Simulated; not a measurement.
# Tl5Br5, PBE: a self-consistent calculation at fixed positions

Program: an electronic-structure code (development build), plane waves with its own PAW datasets. The cell is a slab in vacuum. It was generated, and needn't be a real material.

## Input

Lengths are in Å, energies in eV and positions fractional. Keys for the starting density, mixing and convergence are left out.

```yaml
crystal:
  lattice:
    - [3.898751, 0.0, 0.0]
    - [0.081501, 4.070297, 0.0]
    - [0.0, 0.0, 34.75628648]
  atoms:
    - { symbol: Tl, position: [0.977305, 0.960363, 0.29651976] }
    - { symbol: Tl, position: [0.038561, 0.96974, 0.4103642] }
    - { symbol: Tl, position: [0.082043, 0.988679, 0.52623083] }
    - { symbol: Tl, position: [0.117763, 0.960398, 0.64118088] }
    - { symbol: Tl, position: [0.113536, 0.878064, 0.75543993] }
    - { symbol: Br, position: [0.511373, 0.514938, 0.24456008] }
    - { symbol: Br, position: [0.535783, 0.482798, 0.3498559] }
    - { symbol: Br, position: [0.582843, 0.447655, 0.46735155] }
    - { symbol: Br, position: [0.591274, 0.470004, 0.58716724] }
    - { symbol: Br, position: [0.583207, 0.437567, 0.70281465] }
kpoints:
  mp_grid: { grid: [5, 5, 1], shift: [0.5, 0.5, 0.0] }
magnetization:
  spin_polarized: false
scf:
  occupations: { method: fermi_dirac, width: 0.1148 }
hamiltonian:
  pseudopotentials: { kind: paw }
  xc: pbe
efield:
  axis: 3
  dipole_correction: true
  amplitude: -0.116
basis:
  ecutwfc: 420
```

## Result

- Free energy: -71143.3258 eV per cell, -7114.3326 eV per atom (its zero depends on the PAW datasets)
- Energy extrapolated to zero smearing: -71143.2407 eV per cell
- Valence electrons: 100
- k-points at the start of the run: 13
- Spin: not polarised

Electrons near each atom are the smooth valence density's integral over a sphere (radii in Å: Tl 1.40, Br 1.40). The spheres may overlap, only waves up to 11 Å⁻¹ are summed, and the values aren't ionic charges.

| Atom | Electrons |
|---|---|
| Tl 1 | 11.11 |
| Tl 2 | 11.11 |
| Tl 3 | 11.11 |
| Tl 4 | 11.12 |
| Tl 5 | 11.13 |
| Br 6 | 5.92 |
| Br 7 | 6.02 |
| Br 8 | 6.03 |
| Br 9 | 6.03 |
| Br 10 | 6.02 |

Long-wave Fourier components of the smooth valence density, as its integral over the cell times exp(-iG·r), in electrons:

| h k l | d, Å | Re | Im |
|---|---|---|---|
| 0 0 1 | 34.756 | -53.7 | 2.05 |
| 0 0 2 | 17.378 | -13.6 | 1.61 |
| 0 0 3 | 11.585 | 15.6 | -1.92 |
| 0 0 4 | 8.689 | 11.5 | -3.37 |
| 0 0 5 | 6.951 | -5.74 | 1.62 |
| 0 0 6 | 5.793 | -10.3 | 6.18 |
| 0 0 7 | 4.965 | 1.12 | -1.37 |
| 0 0 8 | 4.345 | 9.98 | -16.0 |
| 0 1 0 | 4.070 | 20.0 | 8.88 |
| 0 1 1 | 4.043 | -15.6 | 3.23 |
| 0 1 -1 | 4.043 | -9.23 | -5.18 |
| 0 1 2 | 3.963 | -1.39 | -5.21 |
| 0 1 -2 | 3.963 | 1.39 | -9.82 |
| 1 0 0 | 3.898 | 18.3 | -8.88 |

This state isn't known to be the ground state.
